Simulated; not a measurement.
# Br4Zn8N4, r2SCAN: a self-consistent calculation at fixed positions

Program: an electronic-structure code (development build), plane waves with its own PAW datasets. The cell is strained, with displaced atoms. It was generated, and needn't be a real material.

## Input

Lengths are in Å, energies in eV and positions fractional. Keys for the starting density, mixing and convergence are left out.

```yaml
crystal:
  lattice:
    - [6.191132, -0.072745, -0.001996]
    - [-0.08944, 7.538891, 0.106626]
    - [-0.001955, 0.084938, 6.118418]
  atoms:
    - { symbol: Br, position: [0.424832, 0.384415, 0.368298] }
    - { symbol: Br, position: [0.587501, 0.62431, 0.873117] }
    - { symbol: Br, position: [0.062442, 0.889985, 0.882488] }
    - { symbol: Br, position: [0.942702, 0.135666, 0.395554] }
    - { symbol: Zn, position: [0.62308, 0.689376, 0.343648] }
    - { symbol: Zn, position: [0.331352, 0.29847, 0.850914] }
    - { symbol: Zn, position: [0.87807, 0.167119, 0.842528] }
    - { symbol: Zn, position: [0.117408, 0.832366, 0.367502] }
    - { symbol: Zn, position: [0.480348, 0.955093, 0.657223] }
    - { symbol: Zn, position: [0.48361, 0.022807, 0.158407] }
    - { symbol: Zn, position: [0.016492, 0.468305, 0.134639] }
    - { symbol: Zn, position: [0.978327, 0.513038, 0.654745] }
    - { symbol: "N", position: [0.432372, 0.871088, 0.403106] }
    - { symbol: "N", position: [0.571718, 0.129897, 0.871529] }
    - { symbol: "N", position: [0.067477, 0.390725, 0.858569] }
    - { symbol: "N", position: [0.947393, 0.61802, 0.395313] }
kpoints:
  mp_grid: { grid: [3, 3, 3], shift: [0.5, 0.5, 0.5] }
magnetization:
  spin_polarized: false
scf:
  occupations: { method: fermi_dirac, width: 0.1151 }
  lower_state_search: "off"
hamiltonian:
  pseudopotentials: { kind: paw }
  xc: r2scan
basis:
  ecutwfc: 500
```

## Result

- Free energy: -39322.2002 eV per cell, -2457.6375 eV per atom (its zero depends on the PAW datasets)
- Energy extrapolated to zero smearing: -39322.2002 eV per cell
- Valence electrons: 144
- k-points at the start of the run: 14
- Spin: not polarised

Electrons near each atom are the smooth valence density's integral over a sphere (radii in Å: Br 1.40, Zn 1.40, N 1.02). The spheres may overlap, only waves up to 11 Å⁻¹ are summed, and the values aren't ionic charges.

| Atom | Electrons |
|---|---|
| Br 1 | 6.14 |
| Br 2 | 6.09 |
| Br 3 | 6.14 |
| Br 4 | 6.14 |
| Zn 5 | 11.45 |
| Zn 6 | 11.69 |
| Zn 7 | 11.56 |
| Zn 8 | 11.55 |
| Zn 9 | 11.95 |
| Zn 10 | 11.51 |
| Zn 11 | 11.54 |
| Zn 12 | 12.54 |
| N 13 | 5.13 |
| N 14 | 4.89 |
| N 15 | 5.29 |
| N 16 | 4.97 |

Long-wave Fourier components of the smooth valence density, as its integral over the cell times exp(-iG·r), in electrons:

| h k l | d, Å | Re | Im |
|---|---|---|---|
| 0 1 0 | 7.535 | 2.36 | -0.32 |
| 1 0 0 | 6.190 | 3.53 | -3.77 |
| 0 0 1 | 6.117 | -1.52 | 3.25 |
| 1 -1 0 | 4.839 | -23.4 | 2.24 |
| 0 1 1 | 4.815 | 21.7 | -24.2 |
| 1 1 0 | 4.729 | -30.0 | -7.11 |
| 0 1 -1 | 4.685 | -23.2 | -25.3 |
| 1 0 -1 | 4.351 | 1.55 | -4.63 |
| 1 0 1 | 4.350 | -0.30 | 2.83 |
| 1 -1 -1 | 3.829 | 10.3 | 8.94 |
| 1 1 1 | 3.773 | -8.36 | 6.07 |
| 0 2 0 | 3.768 | 12.2 | 3.16 |
| 1 -1 1 | 3.762 | -7.40 | 5.85 |
| 1 1 -1 | 3.710 | 1.07 | 10.5 |

This state isn't known to be the ground state.
